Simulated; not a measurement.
# AgI, PBEsol: a self-consistent calculation at fixed positions

Program: an electronic-structure code (development build), plane waves with its own PAW datasets. The cell is a known structure type with other elements put in, at an estimated volume. It was generated, and needn't be a real material.

## Input

Lengths are in Å, energies in eV and positions fractional. Keys for the starting density, mixing and convergence are left out.

```yaml
crystal:
  lattice:
    - [0.0, 3.116357, 3.116357]
    - [3.116357, 0.0, 3.116357]
    - [3.116357, 3.116357, 0.0]
  atoms:
    - { symbol: Ag, position: [0.5, 0.5, 0.5] }
    - { symbol: I, position: [0.0, 0.0, 0.0] }
kpoints:
  mp_grid: { grid: [5, 5, 5], shift: [0.0, 0.0, 0.0] }
magnetization:
  spin_polarized: false
scf:
  occupations: { method: fermi_dirac, width: 0.0627 }
  lower_state_search: "off"
hamiltonian:
  pseudopotentials: { kind: paw }
  xc: pbesol
basis:
  ecutwfc: 420
```

## Result

- Free energy: -14954.7102 eV per cell, -7477.3551 eV per atom (its zero depends on the PAW datasets)
- Energy extrapolated to zero smearing: -14954.7102 eV per cell
- Valence electrons: 36
- k-points at the start of the run: 10
- Spin: not polarised

Electrons near each atom are the smooth valence density's integral over a sphere (radii in Å: Ag 1.40, I 1.40). The spheres may overlap, only waves up to 11 Å⁻¹ are summed, and the values aren't ionic charges.

| Atom | Electrons |
|---|---|
| Ag 1 | 17.82 |
| I 2 | 15.05 |

Long-wave Fourier components of the smooth valence density, as its integral over the cell times exp(-iG·r), in electrons:

| h k l | d, Å | Re | Im |
|---|---|---|---|
| 0 1 0 | 3.599 | -2.53 | 0.00 |
| 1 0 0 | 3.599 | -2.53 | 0.00 |
| 0 0 1 | 3.599 | -2.53 | 0.00 |
| 1 1 1 | 3.599 | -2.53 | 0.00 |
| 0 1 1 | 3.116 | 23.4 | 0.00 |
| 1 0 1 | 3.116 | 23.4 | 0.00 |
| 1 1 0 | 3.116 | 23.4 | 0.00 |
| 1 -1 0 | 2.204 | 16.8 | 0.00 |
| 0 1 -1 | 2.204 | 16.8 | 0.00 |
| 1 0 -1 | 2.204 | 16.8 | 0.00 |
| 1 2 1 | 2.204 | 16.8 | 0.00 |
| 2 1 1 | 2.204 | 16.8 | 0.00 |
| 1 1 2 | 2.204 | 16.8 | 0.00 |
| 0 2 1 | 1.879 | -1.78 | 0.00 |

This state isn't known to be the ground state.
